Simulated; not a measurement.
# Hg2Co2O6, r2SCAN: a self-consistent calculation at fixed positions

Program: an electronic-structure code (development build), plane waves with its own PAW datasets. The cell is a known structure type with other elements put in, at an estimated volume. It was generated, and needn't be a real material.

## Input

Lengths are in Å, energies in eV and positions fractional. Keys for the starting density, mixing and convergence are left out.

```yaml
crystal:
  lattice:
    - [3.7432676, 3.7432676, 0.0]
    - [3.7432676, -3.7432676, 0.0]
    - [0.0, 0.0, 3.96991705]
  atoms:
    - { symbol: Hg, position: [0.0, 0.0, 0.0], spin: 0.0 }
    - { symbol: Hg, position: [0.5, 0.5, 0.0], spin: 0.0 }
    - { symbol: Co, position: [0.0, 0.5, 0.5368], spin: 3.0 }
    - { symbol: Co, position: [0.5, 0.0, 0.5368], spin: -3.0 }
    - { symbol: O, position: [0.0, 0.5, 0.11], spin: 0.0 }
    - { symbol: O, position: [0.5, 0.0, 0.11], spin: 0.0 }
    - { symbol: O, position: [0.25, 0.25, 0.609], spin: 0.0 }
    - { symbol: O, position: [0.75, 0.75, 0.609], spin: 0.0 }
    - { symbol: O, position: [0.25, 0.75, 0.609], spin: 0.0 }
    - { symbol: O, position: [0.75, 0.25, 0.609], spin: 0.0 }
kpoints:
  mp_grid: { grid: [4, 4, 5], shift: [0.0, 0.0, 0.0] }
magnetization:
  spin_polarized: true
scf:
  occupations: { method: fermi_dirac, width: 0.0135 }
hamiltonian:
  pseudopotentials: { kind: paw }
  xc: r2scan
basis:
  ecutwfc: 500
```

## Result

- Free energy: -41319.1557 eV per cell, -4131.9156 eV per atom (its zero depends on the PAW datasets)
- Energy extrapolated to zero smearing: -41319.1554 eV per cell
- Valence electrons: 110
- k-points at the start of the run: 18
- Spin: collinear
- Total spin moment of the cell: about 0.0 μB

Electrons near each atom are the smooth valence density's integral over a sphere (radii in Å: Hg 1.40, Co 1.39, O 0.95). The spheres may overlap, only waves up to 11 Å⁻¹ are summed, and the values aren't ionic charges. The spin moments are the program's own, from other spheres that don't overlap.

| Atom | Electrons | Spin moment, μB |
|---|---|---|
| Hg 1 | 18.31 | 0.00 |
| Hg 2 | 18.31 | 0.00 |
| Co 3 | 17.97 | 2.22 |
| Co 4 | 17.97 | -2.22 |
| O 5 | 5.65 | 0.28 |
| O 6 | 5.65 | -0.28 |
| O 7 | 5.66 | 0.00 |
| O 8 | 5.66 | 0.00 |
| O 9 | 5.66 | 0.00 |
| O 10 | 5.66 | 0.00 |

Long-wave Fourier components of the smooth valence density, as its integral over the cell times exp(-iG·r), in electrons:

| h k l | d, Å | Re | Im |
|---|---|---|---|
| 0 0 1 | 3.970 | -5.02 | 12.8 |
| 1 1 0 | 3.743 | -7.96 | 0.00 |
| 1 -1 0 | 3.743 | -7.96 | 0.00 |
| 1 1 1 | 2.724 | 39.4 | 0.05 |
| 1 1 -1 | 2.724 | 39.4 | -0.05 |
| 1 -1 1 | 2.724 | 39.4 | 0.05 |
| 1 -1 -1 | 2.724 | 39.4 | -0.05 |
| 0 2 0 | 2.647 | 37.1 | 0.00 |
| 2 0 0 | 2.647 | 37.1 | 0.00 |
| 0 2 1 | 2.202 | 13.9 | -8.30 |
| 0 2 -1 | 2.202 | 13.9 | 8.30 |
| 2 0 1 | 2.202 | 13.9 | -8.30 |
| 2 0 -1 | 2.202 | 13.9 | 8.30 |
| 0 0 2 | 1.985 | 36.1 | -25.9 |

This state isn't known to be the ground state.
